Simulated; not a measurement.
# U4Se4Sb4, r2SCAN: a self-consistent calculation at fixed positions

Program: an electronic-structure code (development build), plane waves with its own PAW datasets. The cell matches entry 9008343 of the Crystallography Open Database, at 1.015 times its volume per atom.

## Input

Lengths are in Å, energies in eV and positions fractional. Keys for the starting density, mixing and convergence are left out.

```yaml
crystal:
  lattice:
    - [8.38732286, 0.0, 0.0]
    - [0.0, 4.19366143, 0.0]
    - [0.0, 0.0, 8.72398152]
  atoms:
    - { symbol: U, position: [0.0, 0.0, 0.0], spin: 2.0 }
    - { symbol: U, position: [0.5, 0.0, 0.0], spin: 2.0 }
    - { symbol: U, position: [0.25, 0.5, 0.0], spin: 2.0 }
    - { symbol: U, position: [0.75, 0.5, 0.0], spin: 2.0 }
    - { symbol: Se, position: [0.25, 0.0, 0.6315] }
    - { symbol: Se, position: [0.75, 0.0, 0.6315] }
    - { symbol: Se, position: [0.0, 0.5, 0.3685] }
    - { symbol: Se, position: [0.5, 0.5, 0.3685] }
    - { symbol: Sb, position: [0.25, 0.0, 0.2885] }
    - { symbol: Sb, position: [0.75, 0.0, 0.2885] }
    - { symbol: Sb, position: [0.0, 0.5, 0.7115] }
    - { symbol: Sb, position: [0.5, 0.5, 0.7115] }
kpoints:
  mp_grid: { grid: [2, 4, 2], shift: [0.5, 0.0, 0.5] }
magnetization:
  spin_polarized: true
scf:
  occupations: { method: fermi_dirac }
hamiltonian:
  pseudopotentials: { kind: paw }
  xc: r2scan
basis:
  ecutwfc: 500
```

## Result

- Free energy: -104302.8265 eV per cell, -8691.9022 eV per atom (its zero depends on the PAW datasets)
- Energy extrapolated to zero smearing: -104302.6025 eV per cell
- Valence electrons: 180
- k-points at the start of the run: 8 (the crystal's symmetry wasn't imposed)
- Spin: collinear
- Total spin moment of the cell: about 12.6 μB

Electrons near each atom are the smooth valence density's integral over a sphere (radii in Å: U 1.40, Se 1.40, Sb 1.40). The spheres may overlap, only waves up to 11 Å⁻¹ are summed, and the values aren't ionic charges. The spin moments are the program's own, from other spheres that don't overlap.

| Atom | Electrons | Spin moment, μB |
|---|---|---|
| U 1 | 11.22 | 2.49 |
| U 2 | 11.22 | 2.49 |
| U 3 | 11.23 | 2.48 |
| U 4 | 11.23 | 2.48 |
| Se 5 | 14.84 | 0.12 |
| Se 6 | 14.84 | 0.12 |
| Se 7 | 14.84 | 0.12 |
| Se 8 | 14.84 | 0.12 |
| Sb 9 | 13.04 | -0.04 |
| Sb 10 | 13.04 | -0.04 |
| Sb 11 | 13.04 | -0.05 |
| Sb 12 | 13.04 | -0.05 |

Long-wave Fourier components of the smooth valence density, as the integral over the cell of the density times exp(-iG·r), in electrons:

| h k l | d, Å | Re | Im |
|---|---|---|---|
| 0 0 1 | 8.724 | -4.94 | 0.00 |
| 0 0 2 | 4.362 | -8.98 | 0.00 |
| 0 1 1 | 3.780 | 0.01 | -4.23 |
| 0 1 -1 | 3.780 | 0.01 | 4.23 |
| 2 0 1 | 3.780 | 0.00 | 4.27 |
| 2 0 -1 | 3.780 | 0.00 | -4.27 |
| 0 1 2 | 3.023 | 0.02 | -27.1 |
| 0 1 -2 | 3.023 | 0.02 | 27.1 |
| 2 0 2 | 3.023 | 0.01 | 27.1 |
| 2 0 -2 | 3.023 | 0.01 | -27.1 |
| 2 1 0 | 2.965 | -57.2 | 0.00 |
| 2 -1 0 | 2.965 | -57.2 | 0.00 |
| 0 0 3 | 2.908 | 77.7 | 0.00 |
| 2 1 1 | 2.808 | 55.3 | 0.00 |

This state isn't known to be the ground state. An open f shell has many self-consistent states, and a run often ends in a higher one.
